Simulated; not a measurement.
# Y4Pd12, r2SCAN: a self-consistent calculation at fixed positions

Program: an electronic-structure code (development build), plane waves with its own PAW datasets. The cell is a slab in vacuum. It was generated, and needn't be a real material.

## Input

Lengths are in Å, energies in eV and positions fractional. Keys for the starting density, mixing and convergence are left out.

```yaml
crystal:
  lattice:
    - [4.113824, 0.0, 0.0]
    - [-0.022927, 4.169457, 0.0]
    - [0.0, 0.0, 31.47470506]
  atoms:
    - { symbol: "Y", position: [0.011151, 0.986271, 0.34124055] }
    - { symbol: "Y", position: [0.029166, 0.995798, 0.47028075] }
    - { symbol: "Y", position: [0.028312, 0.987286, 0.59869469] }
    - { symbol: "Y", position: [0.049807, 0.978117, 0.72994187] }
    - { symbol: Pd, position: [0.501554, 0.987581, 0.27005813] }
    - { symbol: Pd, position: [0.512486, 0.016028, 0.40395187] }
    - { symbol: Pd, position: [0.532686, 0.97798, 0.53422201] }
    - { symbol: Pd, position: [0.546933, 0.969803, 0.66728701] }
    - { symbol: Pd, position: [0.514464, 0.492223, 0.33603173] }
    - { symbol: Pd, position: [0.526391, 0.49753, 0.467787] }
    - { symbol: Pd, position: [0.546364, 0.490506, 0.59910944] }
    - { symbol: Pd, position: [0.569588, 0.467236, 0.72803147] }
    - { symbol: Pd, position: [0.007779, 0.498431, 0.27186692] }
    - { symbol: Pd, position: [0.027842, 0.488707, 0.40416639] }
    - { symbol: Pd, position: [0.027306, 0.49384, 0.53458708] }
    - { symbol: Pd, position: [0.035333, 0.475626, 0.66590276] }
kpoints:
  mp_grid: { grid: [5, 4, 1], shift: [0.5, 0.5, 0.0] }
magnetization:
  spin_polarized: false
scf:
  occupations: { method: cold, width: 0.0511 }
  lower_state_search: "off"
hamiltonian:
  pseudopotentials: { kind: paw }
  xc: r2scan
efield:
  axis: 3
  dipole_correction: true
  amplitude: 0.276
basis:
  ecutwfc: 500
```

## Result

- Free energy: -99278.1833 eV per cell, -6204.8865 eV per atom (its zero depends on the PAW datasets)
- Energy extrapolated to zero smearing: -99278.1823 eV per cell
- Valence electrons: 260
- k-points at the start of the run: 10
- Spin: not polarised

Electrons near each atom are the smooth valence density's integral over a sphere (radii in Å: Y 1.40, Pd 1.40). The spheres may overlap, only waves up to 11 Å⁻¹ are summed, and the values aren't ionic charges.

| Atom | Electrons |
|---|---|
| Y 1 | 8.93 |
| Y 2 | 8.97 |
| Y 3 | 8.96 |
| Y 4 | 8.86 |
| Pd 5 | 17.11 |
| Pd 6 | 17.36 |
| Pd 7 | 17.36 |
| Pd 8 | 17.35 |
| Pd 9 | 17.30 |
| Pd 10 | 17.34 |
| Pd 11 | 17.33 |
| Pd 12 | 17.33 |
| Pd 13 | 17.13 |
| Pd 14 | 17.35 |
| Pd 15 | 17.35 |
| Pd 16 | 17.35 |

Long-wave Fourier components of the smooth valence density, as its integral over the cell times exp(-iG·r), in electrons:

| h k l | d, Å | Re | Im |
|---|---|---|---|
| 0 0 1 | 31.475 | -158 | -1.99 |
| 0 0 2 | 15.737 | -11.8 | -1.42 |
| 0 0 3 | 10.492 | 51.8 | 2.66 |
| 0 0 4 | 7.869 | 13.6 | 4.02 |
| 0 0 5 | 6.295 | -32.9 | -6.41 |
| 0 0 6 | 5.246 | -13.8 | -7.96 |
| 0 0 7 | 4.496 | 28.0 | 26.2 |
| 0 1 0 | 4.170 | -28.9 | -1.92 |
| 0 1 1 | 4.133 | 18.7 | -2.57 |
| 0 1 -1 | 4.133 | 16.9 | 4.23 |
| 1 0 0 | 4.114 | -27.0 | 8.16 |
| 1 0 1 | 4.079 | 9.43 | -6.00 |
| 1 0 -1 | 4.079 | 23.2 | -2.00 |
| 0 1 2 | 4.030 | 3.69 | 0.63 |

This state isn't known to be the ground state.
